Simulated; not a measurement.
# Ba2YOsO6, PBE: a self-consistent calculation at fixed positions

Program: an electronic-structure code (development build), plane waves with its own PAW datasets. The cell is a known structure type with other elements put in, then strained and with its atoms displaced. It was generated, and needn't be a real material.

## Input

Lengths are in Å, energies in eV and positions fractional. Keys for the starting density, mixing and convergence are left out.

```yaml
crystal:
  lattice:
    - [0.046006, 4.143198, 4.153475]
    - [4.175023, 0.116076, 4.083406]
    - [4.230489, 4.128595, 0.06061]
  atoms:
    - { symbol: Ba, position: [0.222438, 0.252912, 0.248434] }
    - { symbol: Ba, position: [0.788811, 0.79348, 0.688956] }
    - { symbol: "Y", position: [0.505868, 0.485915, 0.519036] }
    - { symbol: Os, position: [0.032973, 0.000958, 0.986933] }
    - { symbol: O, position: [0.757875, 0.225257, 0.238909] }
    - { symbol: O, position: [0.238481, 0.765444, 0.217293] }
    - { symbol: O, position: [0.227148, 0.784409, 0.745605] }
    - { symbol: O, position: [0.771462, 0.211465, 0.807138] }
    - { symbol: O, position: [0.264797, 0.246323, 0.754405] }
    - { symbol: O, position: [0.766414, 0.782045, 0.209848] }
kpoints:
  mp_grid: { grid: [4, 4, 4], shift: [0.0, 0.5, 0.0] }
magnetization:
  spin_polarized: false
scf:
  occupations: { method: fermi_dirac }
  lower_state_search: "off"
hamiltonian:
  pseudopotentials: { kind: paw }
  xc: pbe
basis:
  ecutwfc: 420
```

## Result

- Free energy: -30544.4244 eV per cell, -3054.4424 eV per atom (its zero depends on the PAW datasets)
- Energy extrapolated to zero smearing: -30544.3237 eV per cell
- Valence electrons: 83
- k-points at the start of the run: 32
- Spin: not polarised

Electrons near each atom are the smooth valence density's integral over a sphere (radii in Å: Ba 1.40, Y 1.40, Os 1.40, O 0.95). The spheres may overlap, only waves up to 11 Å⁻¹ are summed, and the values aren't ionic charges.

| Atom | Electrons |
|---|---|
| Ba 1 | 7.42 |
| Ba 2 | 7.45 |
| Y 3 | 9.41 |
| Os 4 | 16.19 |
| O 5 | 5.72 |
| O 6 | 5.83 |
| O 7 | 5.76 |
| O 8 | 5.81 |
| O 9 | 5.81 |
| O 10 | 5.70 |

Long-wave Fourier components of the smooth valence density, as its integral over the cell times exp(-iG·r), in electrons:

| h k l | d, Å | Re | Im |
|---|---|---|---|
| 1 1 1 | 4.837 | 5.79 | -1.06 |
| 1 0 0 | 4.766 | 9.00 | -2.20 |
| 0 0 1 | 4.741 | 6.95 | 1.38 |
| 0 1 0 | 4.657 | 11.0 | -1.00 |
| 0 1 1 | 4.179 | 18.2 | 0.09 |
| 1 1 0 | 4.087 | 18.6 | 2.35 |
| 1 0 1 | 4.075 | 18.9 | -2.05 |
| 1 1 2 | 2.954 | 12.6 | 0.17 |
| 2 1 1 | 2.933 | 11.2 | -0.47 |
| 1 0 -1 | 2.926 | 10.5 | -1.18 |
| 1 2 1 | 2.917 | 11.4 | -0.42 |
| 1 -1 0 | 2.882 | 11.6 | -1.54 |
| 0 1 -1 | 2.841 | 11.2 | -1.82 |
| 1 2 2 | 2.532 | 3.15 | -0.23 |

This state isn't known to be the ground state.
